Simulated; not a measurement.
# P4B2Mg2, PBE0: a self-consistent calculation at fixed positions

Program: an electronic-structure code (development build), plane waves with its own PAW datasets. The cell is a known structure type with other elements put in, at an estimated volume. It was generated, and needn't be a real material.

## Input

Lengths are in Å, energies in eV and positions fractional. Keys for the starting density, mixing and convergence are left out.

```yaml
crystal:
  lattice:
    - [0.0, 5.437569, 0.0]
    - [5.437569, 0.0, 0.0]
    - [2.718784, 2.718784, -4.791979]
  atoms:
    - { symbol: P, position: [0.6679, 0.125, 0.25] }
    - { symbol: P, position: [0.875, 0.9179, 0.75] }
    - { symbol: P, position: [0.0821, 0.625, 0.25] }
    - { symbol: P, position: [0.375, 0.3321, 0.75] }
    - { symbol: B, position: [0.0, 0.0, 0.0] }
    - { symbol: B, position: [0.75, 0.25, 0.5] }
    - { symbol: Mg, position: [0.25, 0.75, 0.5] }
    - { symbol: Mg, position: [0.5, 0.5, 0.0] }
kpoints:
  mp_grid: { grid: [2, 2, 2], shift: [0, 0, 0] }
magnetization:
  spin_polarized: false
scf:
  occupations: { method: fermi_dirac, width: 0.0407 }
hamiltonian:
  pseudopotentials: { kind: paw }
  xc: pbe0
basis:
  ecutwfc: 420
```

## Result

The hybrid ran on the mesh above. Its free energy and density were then corrected to a 4×4×4 mesh, by adding the change that a PBE run showed between the two meshes.

- Free energy: -7184.9727 eV per cell, -898.1216 eV per atom (its zero depends on the PAW datasets)
- Valence electrons: 46
- k-points at the start of the run: 4
- Spin: not polarised

Electrons near each atom are the smooth valence density's integral over a sphere (radii in Å: P 1.39, B 1.15, Mg 1.40). The spheres may overlap, only waves up to 11 Å⁻¹ are summed, and the values aren't ionic charges.

| Atom | Electrons |
|---|---|
| P 1 | 4.58 |
| P 2 | 4.58 |
| P 3 | 4.58 |
| P 4 | 4.58 |
| B 5 | 2.66 |
| B 6 | 2.66 |
| Mg 7 | 9.34 |
| Mg 8 | 9.34 |

Long-wave Fourier components of the smooth valence density, as its integral over the cell times exp(-iG·r), in electrons:

| h k l | d, Å | Re | Im |
|---|---|---|---|
| 0 1 1 | 4.729 | -5.02 | -5.02 |
| 1 0 1 | 4.729 | -5.02 | 5.02 |
| 0 1 0 | 4.729 | -5.02 | 5.02 |
| 1 0 0 | 4.729 | -5.02 | -5.02 |
| 1 1 2 | 2.999 | 16.8 | -6.93 |
| 1 -1 1 | 2.999 | 16.8 | 6.93 |
| 1 -1 -1 | 2.999 | 16.8 | -6.93 |
| 1 1 0 | 2.999 | 16.8 | 6.93 |
| 0 1 2 | 2.754 | -6.32 | 6.32 |
| 0 1 -1 | 2.754 | -6.32 | -6.32 |
| 1 0 2 | 2.754 | -6.32 | -6.32 |
| 1 0 -1 | 2.754 | -6.32 | 6.32 |
| 0 2 1 | 2.719 | 10.5 | 0.00 |
| 2 0 1 | 2.719 | 10.5 | 0.00 |

This state isn't known to be the ground state.
